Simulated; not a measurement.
# Cr2Sb4, PBE0: a self-consistent calculation at fixed positions

Program: an electronic-structure code (development build), plane waves with its own PAW datasets. The cell matches entry 9012573 of the Crystallography Open Database, at 1.008 times its volume per atom.

## Input

Lengths are in Å, energies in eV and positions fractional. Keys for the starting density, mixing and convergence are left out.

```yaml
crystal:
  lattice:
    - [6.042835, 0.0, 0.0]
    - [0.0, 6.891288, 0.0]
    - [0.0, 0.0, 3.279823]
  atoms:
    - { symbol: Cr, position: [0.0, 0.0, 0.0] }
    - { symbol: Cr, position: [0.5, 0.5, 0.5] }
    - { symbol: Sb, position: [0.1764, 0.3638, 0.0] }
    - { symbol: Sb, position: [0.8236, 0.6362, 0.0] }
    - { symbol: Sb, position: [0.6764, 0.1362, 0.5] }
    - { symbol: Sb, position: [0.3236, 0.8638, 0.5] }
kpoints:
  mp_grid: { grid: [2, 2, 4], shift: [0, 0, 0] }
magnetization:
  spin_polarized: false
scf:
  occupations: { method: fermi_dirac }
hamiltonian:
  pseudopotentials: { kind: paw }
  xc: pbe0
basis:
  ecutwfc: 420
```

## Result

The hybrid ran on the mesh above. Its free energy and density were then corrected to a 3×3×6 mesh, by adding the change that a PBE run showed between the two meshes.

- Free energy: -32701.5572 eV per cell, -5450.2595 eV per atom (its zero depends on the PAW datasets)
- Valence electrons: 88
- k-points at the start of the run: 12
- Spin: not polarised

Electrons near each atom are the smooth valence density's integral over a sphere (radii in Å: Cr 1.40, Sb 1.40). The spheres may overlap, only waves up to 11 Å⁻¹ are summed, and the values aren't ionic charges.

| Atom | Electrons |
|---|---|
| Cr 1 | 13.27 |
| Cr 2 | 13.27 |
| Sb 3 | 13.13 |
| Sb 4 | 13.13 |
| Sb 5 | 13.13 |
| Sb 6 | 13.13 |

Long-wave Fourier components of the smooth valence density, as its integral over the cell times exp(-iG·r), in electrons:

| h k l | d, Å | Re | Im |
|---|---|---|---|
| 1 1 0 | 4.543 | 9.58 | 0.00 |
| 1 -1 0 | 4.543 | 9.58 | 0.00 |
| 0 2 0 | 3.446 | 14.8 | 0.00 |
| 2 0 0 | 3.021 | -2.85 | 0.00 |
| 1 2 0 | 2.993 | 31.3 | 0.00 |
| 1 -2 0 | 2.993 | -31.3 | 0.00 |
| 0 1 1 | 2.962 | -4.34 | 0.00 |
| 0 1 -1 | 2.962 | -4.34 | 0.00 |
| 1 0 1 | 2.883 | 33.6 | 0.00 |
| 1 0 -1 | 2.883 | 33.6 | 0.00 |
| 2 1 0 | 2.767 | -19.8 | 0.00 |
| 2 -1 0 | 2.767 | 19.8 | 0.00 |
| 1 1 1 | 2.659 | -21.5 | 0.00 |
| 1 1 -1 | 2.659 | -21.5 | 0.00 |

This state isn't known to be the ground state.
